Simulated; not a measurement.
# Lu2N6C3, PBE: a self-consistent calculation at fixed positions

Program: an electronic-structure code (development build), plane waves with its own PAW datasets. The cell matches entry 4332821 of the Crystallography Open Database, at 1.043 times its volume per atom.

## Input

Lengths are in Å, energies in eV and positions fractional. Keys for the starting density, mixing and convergence are left out.

```yaml
crystal:
  lattice:
    - [3.180979, 1.836542, 4.962909]
    - [-3.180979, 1.836542, 4.962909]
    - [0.0, -3.673074, 4.962909]
  atoms:
    - { symbol: Lu, position: [0.1716, 0.1716, 0.1716] }
    - { symbol: Lu, position: [0.8284, 0.8284, 0.8284] }
    - { symbol: "N", position: [0.8193, 0.4075, 0.0093] }
    - { symbol: "N", position: [0.0093, 0.8193, 0.4075] }
    - { symbol: "N", position: [0.4075, 0.0093, 0.8193] }
    - { symbol: "N", position: [0.9907, 0.5925, 0.1807] }
    - { symbol: "N", position: [0.5925, 0.1807, 0.9907] }
    - { symbol: "N", position: [0.1807, 0.9907, 0.5925] }
    - { symbol: C, position: [0.2975, 0.0, 0.7025] }
    - { symbol: C, position: [0.7025, 0.2975, 0.0] }
    - { symbol: C, position: [0.0, 0.7025, 0.2975] }
kpoints:
  mp_grid: { grid: [4, 4, 4], shift: [0.0, 0.0, 0.0] }
magnetization:
  spin_polarized: false
scf:
  occupations: { method: fermi_dirac }
  lower_state_search: "off"
hamiltonian:
  pseudopotentials: { kind: paw }
  xc: pbe
basis:
  ecutwfc: 420
```

## Result

- Free energy: -32529.4971 eV per cell, -2957.2270 eV per atom (its zero depends on the PAW datasets)
- Energy extrapolated to zero smearing: -32529.4971 eV per cell
- Valence electrons: 92
- k-points at the start of the run: 13
- Spin: not polarised

Electrons near each atom are the smooth valence density's integral over a sphere (radii in Å: Lu 1.40, N 1.02, C 1.06). The spheres may overlap, only waves up to 11 Å⁻¹ are summed, and the values aren't ionic charges.

| Atom | Electrons |
|---|---|
| Lu 1 | 22.93 |
| Lu 2 | 22.93 |
| N 3 | 5.37 |
| N 4 | 5.37 |
| N 5 | 5.37 |
| N 6 | 5.37 |
| N 7 | 5.37 |
| N 8 | 5.37 |
| C 9 | 5.19 |
| C 10 | 5.19 |
| C 11 | 5.19 |

Long-wave Fourier components of the smooth valence density, as the integral over the cell of the density times exp(-iG·r), in electrons:

| h k l | d, Å | Re | Im |
|---|---|---|---|
| 0 0 1 | 5.167 | 26.7 | 0.00 |
| 0 1 0 | 5.167 | 26.7 | 0.00 |
| 1 0 0 | 5.167 | 26.7 | 0.00 |
| 1 1 1 | 4.963 | -30.5 | 0.00 |
| 0 1 1 | 4.429 | -23.5 | 0.00 |
| 1 0 1 | 4.429 | -23.5 | 0.00 |
| 1 1 0 | 4.429 | -23.5 | 0.00 |
| 0 1 -1 | 3.181 | 23.0 | -20.6 |
| 1 0 -1 | 3.181 | 23.0 | 20.6 |
| 1 -1 0 | 3.181 | 23.0 | -20.6 |
| 1 1 2 | 3.084 | -10.2 | 0.00 |
| 1 2 1 | 3.084 | -10.2 | 0.00 |
| 2 1 1 | 3.084 | -10.2 | 0.00 |
| 1 1 -1 | 2.709 | 4.45 | 0.00 |

This state isn't known to be the ground state.
